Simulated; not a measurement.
# Sb2Be2Na2, LDA: a self-consistent calculation at fixed positions

Program: an electronic-structure code (development build), plane waves with its own PAW datasets. The cell matches entry 7221254 of the Crystallography Open Database, at 1.011 times its volume per atom.

## Input

Lengths are in Å, energies in eV and positions fractional. Keys for the starting density, mixing and convergence are left out.

```yaml
crystal:
  lattice:
    - [4.158694, 0.0, 0.0]
    - [-2.079347, 3.601536, 0.0]
    - [0.0, 0.0, 9.353048]
  atoms:
    - { symbol: Sb, position: [0.3333, 0.6667, 0.25] }
    - { symbol: Sb, position: [0.6666, 0.3333, 0.75] }
    - { symbol: Be, position: [0.3333, 0.6667, 0.75] }
    - { symbol: Be, position: [0.6666, 0.3333, 0.25] }
    - { symbol: Na, position: [0.0, 0.0, 0.0] }
    - { symbol: Na, position: [0.0, 0.0, 0.5] }
kpoints:
  mp_grid: { grid: [5, 5, 2], shift: [0.0, 0.0, 0.5] }
magnetization:
  spin_polarized: false
scf:
  occupations: { method: fermi_dirac, width: 0.0113 }
  lower_state_search: "off"
hamiltonian:
  pseudopotentials: { kind: paw }
  xc: lda
basis:
  ecutwfc: 420
```

## Result

- Free energy: -15782.3196 eV per cell, -2630.3866 eV per atom (its zero depends on the PAW datasets)
- Energy extrapolated to zero smearing: -15782.3196 eV per cell
- Valence electrons: 52
- k-points at the start of the run: 9
- Spin: not polarised

Electrons near each atom are the smooth valence density's integral over a sphere (radii in Å: Sb 1.40, Be 1.31, Na 1.40). The spheres may overlap, only waves up to 11 Å⁻¹ are summed, and the values aren't ionic charges.

| Atom | Electrons |
|---|---|
| Sb 1 | 13.34 |
| Sb 2 | 13.34 |
| Be 3 | 1.82 |
| Be 4 | 1.82 |
| Na 5 | 8.22 |
| Na 6 | 8.22 |

Long-wave Fourier components of the smooth valence density, as its integral over the cell times exp(-iG·r), in electrons:

| h k l | d, Å | Re | Im |
|---|---|---|---|
| 0 0 2 | 4.676 | -10.8 | 0.00 |
| 0 1 0 | 3.602 | 3.12 | 0.00 |
| 1 0 0 | 3.602 | 3.12 | 0.00 |
| 1 -1 0 | 3.602 | 3.12 | 0.00 |
| 0 1 1 | 3.361 | 15.7 | 0.00 |
| 0 1 -1 | 3.361 | -15.7 | 0.00 |
| 1 0 1 | 3.361 | -15.7 | 0.00 |
| 1 0 -1 | 3.361 | 15.7 | 0.00 |
| 1 -1 1 | 3.361 | 15.7 | 0.00 |
| 1 -1 -1 | 3.361 | -15.7 | 0.00 |
| 0 1 2 | 2.853 | 22.0 | 0.00 |
| 0 1 -2 | 2.853 | 22.0 | 0.00 |
| 1 0 2 | 2.853 | 22.0 | 0.00 |
| 1 0 -2 | 2.853 | 22.0 | 0.00 |

This state isn't known to be the ground state.
